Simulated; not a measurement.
# Cr2O2Br2, a composed functional: a self-consistent calculation at fixed positions

Program: an electronic-structure code (development build), plane waves with its own PAW datasets. The cell is strained, with displaced atoms. It was generated, and needn't be a real material.

## Input

Lengths are in Å, energies in eV and positions fractional. Keys for the starting density, mixing and convergence are left out.

```yaml
crystal:
  lattice:
    - [3.737282, 0.013479, 0.027999]
    - [0.011277, 3.120218, -0.017775]
    - [0.060593, -0.045977, 8.072519]
  atoms:
    - { symbol: Cr, position: [0.215152, 0.219855, 0.116585], spin: 3.0 }
    - { symbol: Cr, position: [0.639817, 0.733552, 0.879754], spin: -3.0 }
    - { symbol: O, position: [0.222087, 0.771576, 0.947152] }
    - { symbol: O, position: [0.722965, 0.191644, 0.045606] }
    - { symbol: Br, position: [0.230052, 0.713127, 0.315869] }
    - { symbol: Br, position: [0.730884, 0.279483, 0.691676] }
kpoints:
  mp_grid: { grid: [5, 6, 3], shift: [0, 0, 0] }
magnetization:
  spin_polarized: true
scf:
  occupations: { method: fermi_dirac }
hamiltonian:
  pseudopotentials: { kind: paw }
  xc:
    exchange: pbe
    correlation: pbe
    exx: [{ coeff: 0.281, omega: 0.604 }, { coeff: 0.069 }]
basis:
  ecutwfc: 420
```

## Result

- Free energy: -13459.8880 eV per cell, -2243.3147 eV per atom (its zero depends on the PAW datasets)
- Energy extrapolated to zero smearing: -13459.8880 eV per cell
- Valence electrons: 54
- k-points at the start of the run: 46
- Spin: collinear
- Total spin moment of the cell: about 0.0 μB

Electrons near each atom are the smooth valence density's integral over a sphere (radii in Å: Cr 1.40, O 0.95, Br 1.40). The spheres may overlap, only waves up to 11 Å⁻¹ are summed, and the values aren't ionic charges. The spin moments are the program's own, from other spheres that don't overlap.

| Atom | Electrons | Spin moment, μB |
|---|---|---|
| Cr 1 | 14.18 | 2.35 |
| Cr 2 | 14.90 | -2.01 |
| O 3 | 5.93 | -0.05 |
| O 4 | 5.81 | 0.00 |
| Br 5 | 6.41 | 0.00 |
| Br 6 | 6.51 | 0.00 |

Long-wave Fourier components of the smooth valence density, as its integral over the cell times exp(-iG·r), in electrons:

| h k l | d, Å | Re | Im |
|---|---|---|---|
| 0 0 1 | 8.071 | 25.5 | 0.58 |
| 0 0 2 | 4.036 | 4.00 | 0.73 |
| 1 0 0 | 3.737 | -4.42 | -2.10 |
| 1 0 1 | 3.411 | -18.4 | -7.57 |
| 1 0 -1 | 3.372 | 12.2 | 4.70 |
| 0 1 0 | 3.120 | 1.80 | 0.39 |
| 0 1 -1 | 2.921 | 13.0 | 2.01 |
| 0 1 1 | 2.899 | -6.74 | -1.91 |
| 1 0 2 | 2.763 | -7.30 | -6.65 |
| 1 0 -2 | 2.722 | 7.05 | 5.77 |
| 0 0 3 | 2.691 | -1.54 | -0.29 |
| 0 1 -2 | 2.482 | 25.2 | 2.66 |
| 0 1 2 | 2.455 | -20.4 | -3.07 |
| 1 1 0 | 2.404 | -2.46 | -6.28 |

This state isn't known to be the ground state.
